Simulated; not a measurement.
# Pd3Tl3Sc3, PBE: a self-consistent calculation at fixed positions

Program: an electronic-structure code (development build), plane waves with its own PAW datasets. The cell is a known structure type with other elements put in, then strained and with its atoms displaced. It was generated, and needn't be a real material.

## Input

Lengths are in Å, energies in eV and positions fractional. Keys for the starting density, mixing and convergence are left out.

```yaml
crystal:
  lattice:
    - [7.320493, -0.066677, 0.035151]
    - [-3.71799, 6.259479, -0.02843]
    - [0.017768, -0.006336, 3.683033]
  atoms:
    - { symbol: Pd, position: [0.997127, 0.996141, 0.485526] }
    - { symbol: Tl, position: [0.245855, 0.000995, 0.994477] }
    - { symbol: Tl, position: [0.746707, 0.750773, 0.984623] }
    - { symbol: Tl, position: [0.005678, 0.241272, 0.005941] }
    - { symbol: Pd, position: [0.315764, 0.662093, 0.006522] }
    - { symbol: Pd, position: [0.650583, 0.328024, 0.990304] }
    - { symbol: Sc, position: [0.581581, 0.996297, 0.506182] }
    - { symbol: Sc, position: [0.409941, 0.408503, 0.502519] }
    - { symbol: Sc, position: [0.991598, 0.586179, 0.498819] }
kpoints:
  mp_grid: { grid: [3, 3, 5], shift: [0.0, 0.0, 0.5] }
magnetization:
  spin_polarized: false
scf:
  occupations: { method: fermi_dirac }
  lower_state_search: "off"
hamiltonian:
  pseudopotentials: { kind: paw }
  xc: pbe
basis:
  ecutwfc: 420
```

## Result

- Free energy: -61661.6634 eV per cell, -6851.2959 eV per atom (its zero depends on the PAW datasets)
- Energy extrapolated to zero smearing: -61661.5748 eV per cell
- Valence electrons: 126
- k-points at the start of the run: 23
- Spin: not polarised

Electrons near each atom are the smooth valence density's integral over a sphere (radii in Å: Pd 1.40, Tl 1.40, Sc 1.40). The spheres may overlap, only waves up to 11 Å⁻¹ are summed, and the values aren't ionic charges.

| Atom | Electrons |
|---|---|
| Pd 1 | 17.87 |
| Tl 2 | 11.66 |
| Tl 3 | 11.64 |
| Tl 4 | 11.64 |
| Pd 5 | 17.43 |
| Pd 6 | 17.45 |
| Sc 7 | 9.49 |
| Sc 8 | 9.53 |
| Sc 9 | 9.50 |

Long-wave Fourier components of the smooth valence density, as its integral over the cell times exp(-iG·r), in electrons:

| h k l | d, Å | Re | Im |
|---|---|---|---|
| 1 -1 0 | 6.361 | 5.76 | -1.64 |
| 1 0 0 | 6.260 | 4.52 | -1.74 |
| 0 1 0 | 6.225 | 5.16 | -0.21 |
| 0 0 1 | 3.683 | 16.4 | 0.19 |
| 2 -1 0 | 3.660 | 23.5 | 6.45 |
| 1 -2 0 | 3.639 | 23.0 | -0.12 |
| 1 1 0 | 3.582 | 21.7 | 0.98 |
| 1 -1 1 | 3.201 | -10.3 | -0.82 |
| 1 0 1 | 3.183 | -13.7 | -3.84 |
| 2 -2 0 | 3.180 | 5.41 | -0.50 |
| 0 1 -1 | 3.174 | -12.1 | 0.06 |
| 1 -1 -1 | 3.174 | -13.2 | 0.26 |
| 1 0 -1 | 3.165 | -10.5 | 0.17 |
| 0 1 1 | 3.165 | -11.7 | -1.43 |

This state isn't known to be the ground state.
